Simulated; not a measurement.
# Ca2Ni2Ge2H2, PBE +U: a self-consistent calculation at fixed positions

Program: an electronic-structure code (development build), plane waves with its own PAW datasets. The cell is a crystal's, with a point defect. It was generated, and needn't be a real material. It carries a charge of +1 e.

## Input

Lengths are in Å, energies in eV and positions fractional. Keys for the starting density, mixing and convergence are left out.

```yaml
crystal:
  lattice:
    - [4.102914, 0.065107, -0.083014]
    - [0.065107, 4.100432, 0.032129]
    - [-0.161, 0.062312, 7.875433]
  atoms:
    - { symbol: Ca, position: [0.261472, 0.249137, 0.149057] }
    - { symbol: Ni, position: [0.747591, 0.754161, 0.850162] }
    - { symbol: Ca, position: [0.752085, 0.237786, 0.494453] }
    - { symbol: Ni, position: [0.247248, 0.755156, 0.493393] }
    - { symbol: Ge, position: [0.237684, 0.245744, 0.659194] }
    - { symbol: Ge, position: [0.742921, 0.744376, 0.340052] }
    - { symbol: H, position: [0.750402, 0.255579, 0.999833] }
    - { symbol: H, position: [0.233458, 0.750884, 0.999905] }
kpoints:
  mp_grid: { grid: [5, 5, 3], shift: [0.0, 0.0, 0.0] }
magnetization:
  spin_polarized: true
scf:
  occupations: { method: fermi_dirac }
hamiltonian:
  pseudopotentials: { kind: paw }
  xc: pbe
  hubbard:
    projectors: all-electron-ortho-atomic
    sites: [{ species: Ni, l: d, u: 3.56, j: 0.41 }]
total_charge: 1
basis:
  ecutwfc: 420
```

## Result

- Free energy: -23936.5086 eV per cell, -2992.0636 eV per atom (its zero depends on the PAW datasets)
- Energy extrapolated to zero smearing: -23936.4314 eV per cell
- Valence electrons: 85
- k-points at the start of the run: 38
- Spin: collinear
- Total spin moment of the cell: about 1.0 μB

Electrons near each atom are the smooth valence density's integral over a sphere (radii in Å: Ca 1.40, Ni 1.38, Ge 1.40, H 0.66). The spheres may overlap, only waves up to 11 Å⁻¹ are summed, and the values aren't ionic charges. The spin moments are the program's own, from other spheres that don't overlap.

| Atom | Electrons | Spin moment, μB |
|---|---|---|
| Ca 1 | 8.35 | 0.00 |
| Ni 2 | 16.73 | 1.09 |
| Ca 3 | 9.11 | -0.02 |
| Ni 4 | 17.78 | -0.02 |
| Ge 5 | 12.85 | -0.01 |
| Ge 6 | 13.07 | -0.03 |
| H 7 | 0.55 | 0.01 |
| H 8 | 0.58 | 0.00 |

Long-wave Fourier components of the smooth valence density, as the integral over the cell of the density times exp(-iG·r), in electrons:

| h k l | d, Å | Re | Im |
|---|---|---|---|
| 0 0 1 | 7.870 | -22.9 | 5.58 |
| 1 0 0 | 4.099 | 0.13 | 0.05 |
| 0 1 0 | 4.098 | 1.36 | 16.7 |
| 0 0 2 | 3.935 | 7.90 | 9.55 |
| 1 0 -1 | 3.698 | -1.34 | 11.7 |
| 0 1 1 | 3.660 | 0.51 | -2.65 |
| 0 1 -1 | 3.610 | -1.94 | -4.23 |
| 1 0 1 | 3.576 | -0.40 | 14.3 |
| 1 1 0 | 2.946 | -17.4 | -1.04 |
| 1 0 -2 | 2.899 | 34.6 | -9.66 |
| 0 1 2 | 2.862 | -34.7 | 5.19 |
| 1 -1 0 | 2.853 | 17.1 | 0.40 |
| 0 1 -2 | 2.815 | 35.8 | 5.48 |
| 1 0 2 | 2.782 | -33.0 | -11.3 |

This state isn't known to be the ground state.
